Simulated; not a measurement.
# Ge8Fe12Li2Zn, r2SCAN: a self-consistent calculation at fixed positions

Program: an electronic-structure code (development build), plane waves with its own PAW datasets. The cell is a crystal's, with a point defect. It was generated, and needn't be a real material.

## Input

Lengths are in Å, energies in eV and positions fractional. Keys for the starting density, mixing and convergence are left out.

```yaml
crystal:
  lattice:
    - [1.387273, 2.637308, 6.884621]
    - [4.52573, -2.643316, -0.081028]
    - [4.329245, 7.589596, 0.084509]
  atoms:
    - { symbol: Ge, position: [0.501867, 0.260997, 0.917607] }
    - { symbol: Ge, position: [0.493881, 0.730072, 0.423184] }
    - { symbol: Ge, position: [0.49948, 0.258925, 0.575564] }
    - { symbol: Ge, position: [0.504968, 0.749854, 0.090772] }
    - { symbol: Ge, position: [0.120604, 0.131137, 0.002671] }
    - { symbol: Ge, position: [0.12017, 0.621081, 0.499223] }
    - { symbol: Ge, position: [0.874029, 0.359694, 0.508769] }
    - { symbol: Ge, position: [0.884548, 0.855811, 0.981123] }
    - { symbol: Fe, position: [0.814093, 0.688848, 0.287358] }
    - { symbol: Fe, position: [0.812183, 0.203987, 0.790824] }
    - { symbol: Fe, position: [0.183677, 0.797173, 0.206476] }
    - { symbol: Fe, position: [0.197701, 0.292081, 0.708575] }
    - { symbol: Li, position: [0.495287, 0.76346, 0.742799] }
    - { symbol: Li, position: [0.51866, 0.248911, 0.244903] }
    - { symbol: Fe, position: [0.201974, 0.318965, 0.209786] }
    - { symbol: Fe, position: [0.197072, 0.817324, 0.692276] }
    - { symbol: Fe, position: [0.801046, 0.927712, 0.541476] }
    - { symbol: Fe, position: [0.82481, 0.451083, 0.028377] }
    - { symbol: Fe, position: [0.810884, 0.182238, 0.291295] }
    - { symbol: Fe, position: [0.816314, 0.680522, 0.792803] }
    - { symbol: Fe, position: [0.186725, 0.564925, 0.972913] }
    - { symbol: Fe, position: [0.180996, 0.069714, 0.460355] }
    - { symbol: Zn, position: [0.372494, 0.94643, 0.950997] }
kpoints:
  mp_grid: { grid: [3, 4, 3], shift: [0.0, 0.5, 0.0] }
magnetization:
  spin_polarized: false
scf:
  occupations: { method: fermi_dirac, width: 0.0433 }
  lower_state_search: "off"
hamiltonian:
  pseudopotentials: { kind: paw }
  xc: r2scan
basis:
  ecutwfc: 500
```

## Result

- Free energy: -91960.3824 eV per cell, -3998.2775 eV per atom (its zero depends on the PAW datasets)
- Energy extrapolated to zero smearing: -91960.2154 eV per cell
- Valence electrons: 322
- k-points at the start of the run: 18
- Spin: not polarised

Electrons near each atom are the smooth valence density's integral over a sphere (radii in Å: Ge 1.40, Fe 1.40, Li 1.40, Zn 1.40). The spheres may overlap, only waves up to 11 Å⁻¹ are summed, and the values aren't ionic charges.

| Atom | Electrons |
|---|---|
| Ge 1 | 13.80 |
| Ge 2 | 12.99 |
| Ge 3 | 13.12 |
| Ge 4 | 13.22 |
| Ge 5 | 13.76 |
| Ge 6 | 13.44 |
| Ge 7 | 13.43 |
| Ge 8 | 13.68 |
| Fe 9 | 15.75 |
| Fe 10 | 15.91 |
| Fe 11 | 16.08 |
| Fe 12 | 15.92 |
| Li 13 | 3.52 |
| Li 14 | 2.97 |
| Fe 15 | 15.76 |
| Fe 16 | 15.88 |
| Fe 17 | 15.68 |
| Fe 18 | 15.94 |
| Fe 19 | 15.71 |
| Fe 20 | 15.98 |
| Fe 21 | 15.94 |
| Fe 22 | 15.72 |
| Zn 23 | 13.17 |

Long-wave Fourier components of the smooth valence density, as its integral over the cell times exp(-iG·r), in electrons:

| h k l | d, Å | Re | Im |
|---|---|---|---|
| 0 0 1 | 7.986 | 9.40 | 4.23 |
| 1 0 0 | 6.853 | 39.7 | -8.62 |
| 1 0 1 | 6.720 | -5.33 | -8.00 |
| 0 1 0 | 5.239 | 4.23 | 4.02 |
| 1 0 -1 | 4.394 | -2.78 | -4.54 |
| 0 1 1 | 4.386 | 3.92 | 9.87 |
| 0 1 -1 | 4.375 | -24.5 | 0.08 |
| 1 0 2 | 4.289 | -33.6 | -9.09 |
| 1 -1 0 | 4.224 | -6.56 | -7.04 |
| 1 -1 1 | 4.188 | 13.1 | -9.89 |
| 1 1 0 | 4.103 | -5.17 | -8.13 |
| 1 1 1 | 4.078 | -28.0 | -8.96 |
| 0 0 2 | 3.993 | 28.4 | 2.68 |
| 2 0 1 | 3.748 | -4.96 | 9.81 |

This state isn't known to be the ground state.
